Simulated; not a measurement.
# Sr2Zn2Se2O2, r2SCAN with spin-orbit coupling: a self-consistent calculation at fixed positions

Program: an electronic-structure code (development build), plane waves with its own PAW datasets. The cell is a known structure type with other elements put in, at an estimated volume. It was generated, and needn't be a real material.

## Input

Lengths are in Å, energies in eV and positions fractional. Keys for the starting density, mixing and convergence are left out.

```yaml
crystal:
  lattice:
    - [4.005972, 0.0, 0.0]
    - [2.002986, -6.498544, 0.0]
    - [0.0, 0.0, -6.185551]
  atoms:
    - { symbol: Sr, position: [0.39205, 0.2159, 0.75] }
    - { symbol: Sr, position: [0.60795, 0.7841, 0.25] }
    - { symbol: Zn, position: [0.09778, 0.80444, 0.75] }
    - { symbol: Zn, position: [0.90222, 0.19556, 0.25] }
    - { symbol: Se, position: [0.69394, 0.61212, 0.75] }
    - { symbol: Se, position: [0.30606, 0.38788, 0.25] }
    - { symbol: O, position: [0.0, 0.0, 0.0] }
    - { symbol: O, position: [0.0, 0.0, 0.5] }
kpoints:
  mp_grid: { grid: [5, 3, 3], shift: [0.0, 0.0, 0.0] }
magnetization:
  noncollinear: true
  spin_orbit: true
scf:
  occupations: { method: fermi_dirac }
hamiltonian:
  pseudopotentials: { kind: paw_fr }
  xc: r2scan
basis:
  ecutwfc: 500
```

## Result

- Free energy: -25845.2509 eV per cell, -3230.6564 eV per atom (its zero depends on the PAW datasets)
- Energy extrapolated to zero smearing: -25845.2509 eV per cell
- Valence electrons: 88
- k-points at the start of the run: 16
- Spin: spinor wavefunctions, with every site's spin moment under 0.01 μB

Electrons near each atom are the smooth valence density's integral over a sphere (radii in Å: Sr 1.40, Zn 1.40, Se 1.40, O 0.95). The spheres may overlap, only waves up to 11 Å⁻¹ are summed, and the values aren't ionic charges.

| Atom | Electrons |
|---|---|
| Sr 1 | 7.97 |
| Sr 2 | 7.97 |
| Zn 3 | 11.62 |
| Zn 4 | 11.62 |
| Se 5 | 15.22 |
| Se 6 | 15.22 |
| O 7 | 5.65 |
| O 8 | 5.65 |

Long-wave Fourier components of the smooth valence density, as its integral over the cell times exp(-iG·r), in electrons:

| h k l | d, Å | Re | Im |
|---|---|---|---|
| 0 1 0 | 6.498 | -0.11 | 0.00 |
| 0 1 1 | 4.480 | -23.2 | 0.00 |
| 0 1 -1 | 4.480 | 23.2 | 0.00 |
| 1 0 0 | 3.828 | 7.92 | 0.00 |
| 1 1 0 | 3.828 | 7.92 | 0.00 |
| 1 0 1 | 3.255 | -5.25 | 0.00 |
| 1 0 -1 | 3.255 | 5.25 | 0.00 |
| 1 1 1 | 3.255 | 5.25 | 0.00 |
| 1 1 -1 | 3.255 | -5.25 | 0.00 |
| 0 2 0 | 3.249 | -9.48 | 0.00 |
| 0 0 2 | 3.093 | -39.5 | 0.00 |
| 1 2 0 | 2.941 | 27.4 | 0.00 |
| 1 -1 0 | 2.941 | 27.4 | 0.00 |
| 0 2 1 | 2.877 | 14.4 | 0.00 |

This state isn't known to be the ground state.
